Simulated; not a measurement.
# Se6Ti8, a composed functional: a self-consistent calculation at fixed positions

Program: an electronic-structure code (development build), plane waves with its own PAW datasets. The cell is a known structure type with other elements put in, then strained and with its atoms displaced. It was generated, and needn't be a real material.

## Input

Lengths are in Å, energies in eV and positions fractional. Keys for the starting density, mixing and convergence are left out.

```yaml
crystal:
  lattice:
    - [-3.854312, 3.901926, 3.839113]
    - [3.850484, -3.873271, 3.80663]
    - [3.879236, 3.898194, -3.810457]
  atoms:
    - { symbol: Se, position: [0.228134, 0.610591, 0.35472] }
    - { symbol: Se, position: [0.393138, 0.262499, 0.6522] }
    - { symbol: Se, position: [0.777719, 0.852809, 0.129586] }
    - { symbol: Se, position: [0.119133, 0.765294, 0.891434] }
    - { symbol: Se, position: [0.63892, 0.362859, 0.248548] }
    - { symbol: Se, position: [0.882053, 0.127184, 0.740555] }
    - { symbol: Ti, position: [0.135814, 0.154754, 0.155561] }
    - { symbol: Ti, position: [0.866709, 0.520985, 0.009816] }
    - { symbol: Ti, position: [0.495601, 0.027108, 0.335576] }
    - { symbol: Ti, position: [0.015433, 0.8895, 0.526409] }
    - { symbol: Ti, position: [0.351277, 0.483428, 0.981173] }
    - { symbol: Ti, position: [0.647223, 0.620416, 0.638857] }
    - { symbol: Ti, position: [0.013497, 0.373014, 0.497847] }
    - { symbol: Ti, position: [0.522159, 0.045495, 0.888397] }
kpoints:
  mp_grid: { grid: [4, 4, 3], shift: [0.0, 0.0, 0.0] }
magnetization:
  spin_polarized: false
scf:
  occupations: { method: tetrahedron }
  lower_state_search: "off"
hamiltonian:
  pseudopotentials: { kind: paw }
  xc: { exchange: r2scan, correlation: pbe }
basis:
  ecutwfc: 500
```

## Result

- Free energy: -52910.7602 eV per cell, -3779.3400 eV per atom (its zero depends on the PAW datasets)
- Valence electrons: 192
- k-points at the start of the run: 26
- Spin: not polarised

Electrons near each atom are the smooth valence density's integral over a sphere (radii in Å: Se 1.40, Ti 1.40). The spheres may overlap, only waves up to 11 Å⁻¹ are summed, and the values aren't ionic charges.

| Atom | Electrons |
|---|---|
| Se 1 | 15.44 |
| Se 2 | 15.60 |
| Se 3 | 15.49 |
| Se 4 | 15.47 |
| Se 5 | 15.63 |
| Se 6 | 15.43 |
| Ti 7 | 11.08 |
| Ti 8 | 11.23 |
| Ti 9 | 10.97 |
| Ti 10 | 11.10 |
| Ti 11 | 11.01 |
| Ti 12 | 10.94 |
| Ti 13 | 11.06 |
| Ti 14 | 11.04 |

Long-wave Fourier components of the smooth valence density, as its integral over the cell times exp(-iG·r), in electrons:

| h k l | d, Å | Re | Im |
|---|---|---|---|
| 0 0 1 | 5.508 | 4.94 | -1.75 |
| 1 0 0 | 5.480 | 6.39 | 0.99 |
| 1 -1 0 | 5.473 | 3.19 | -9.68 |
| 0 1 -1 | 5.440 | -1.39 | 2.94 |
| 1 0 -1 | 5.439 | -1.38 | 2.16 |
| 0 1 0 | 5.433 | -2.82 | -7.09 |
| 1 -1 1 | 3.900 | 0.94 | 2.51 |
| 1 -1 -1 | 3.865 | -1.05 | -11.7 |
| 1 1 -1 | 3.823 | -2.46 | -0.84 |
| 1 0 1 | 3.183 | 2.39 | 12.1 |
| 2 -1 0 | 3.170 | 4.27 | 23.1 |
| 0 1 -2 | 3.168 | 0.23 | 23.2 |
| 0 1 1 | 3.164 | 7.08 | 18.3 |
| 1 0 -2 | 3.158 | -5.76 | -10.2 |

This state isn't known to be the ground state.
